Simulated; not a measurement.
# CuDy2CoO5, PBE: a self-consistent calculation at fixed positions

Program: an electronic-structure code (development build), plane waves with its own PAW datasets. The cell is a known structure type with other elements put in, then strained and with its atoms displaced. It was generated, and needn't be a real material.

## Input

Lengths are in Å, energies in eV and positions fractional. Keys for the starting density, mixing and convergence are left out.

```yaml
crystal:
  lattice:
    - [-0.054884, 5.328235, 0.036615]
    - [3.702777, -0.035545, 0.029785]
    - [1.778281, 2.609988, -5.418417]
  atoms:
    - { symbol: Cu, position: [0.027276, 0.008175, 0.946918] }
    - { symbol: Dy, position: [0.711322, 0.180952, 0.622061] }
    - { symbol: Dy, position: [0.300651, 0.819611, 0.3776] }
    - { symbol: Co, position: [0.488038, 0.449755, 0.008542] }
    - { symbol: O, position: [0.489223, 0.994297, 0.01243] }
    - { symbol: O, position: [0.10177, 0.361065, 0.307772] }
    - { symbol: O, position: [0.584646, 0.326609, 0.33671] }
    - { symbol: O, position: [0.90306, 0.644032, 0.688339] }
    - { symbol: O, position: [0.429015, 0.641717, 0.691557] }
kpoints:
  mp_grid: { grid: [4, 5, 4], shift: [0.0, 0.0, 0.5] }
magnetization:
  spin_polarized: false
scf:
  occupations: { method: fermi_dirac }
  lower_state_search: "off"
hamiltonian:
  pseudopotentials: { kind: paw }
  xc: pbe
basis:
  ecutwfc: 420
```

## Result

- Free energy: -35793.6064 eV per cell, -3977.0674 eV per atom (its zero depends on the PAW datasets)
- Energy extrapolated to zero smearing: -35792.9988 eV per cell
- Valence electrons: 106
- k-points at the start of the run: 40
- Spin: not polarised

Electrons near each atom are the smooth valence density's integral over a sphere (radii in Å: Cu 1.40, Dy 1.40, Co 1.39, O 0.95). The spheres may overlap, only waves up to 11 Å⁻¹ are summed, and the values aren't ionic charges.

| Atom | Electrons |
|---|---|
| Cu 1 | 17.87 |
| Dy 2 | 18.44 |
| Dy 3 | 18.46 |
| Co 4 | 17.60 |
| O 5 | 5.92 |
| O 6 | 5.67 |
| O 7 | 5.63 |
| O 8 | 5.67 |
| O 9 | 5.62 |

Long-wave Fourier components of the smooth valence density, as its integral over the cell times exp(-iG·r), in electrons:

| h k l | d, Å | Re | Im |
|---|---|---|---|
| 0 0 1 | 5.451 | 3.74 | 4.76 |
| 1 0 0 | 4.812 | -13.3 | -3.74 |
| 1 0 1 | 4.760 | -19.0 | 1.90 |
| 0 1 0 | 3.523 | 7.81 | -5.30 |
| 0 1 1 | 3.488 | 6.02 | 0.61 |
| 1 -1 0 | 3.069 | -2.82 | -4.15 |
| 1 0 -1 | 3.021 | 19.9 | -10.3 |
| 1 1 1 | 3.012 | -2.15 | 6.61 |
| 1 0 2 | 2.983 | 19.6 | 6.50 |
| 0 0 2 | 2.725 | 16.5 | 7.48 |
| 1 -1 1 | 2.681 | 34.9 | 1.10 |
| 1 -1 -1 | 2.667 | 38.3 | -9.70 |
| 2 0 1 | 2.663 | 35.9 | 1.14 |
| 1 1 0 | 2.660 | 36.8 | 0.99 |

This state isn't known to be the ground state.
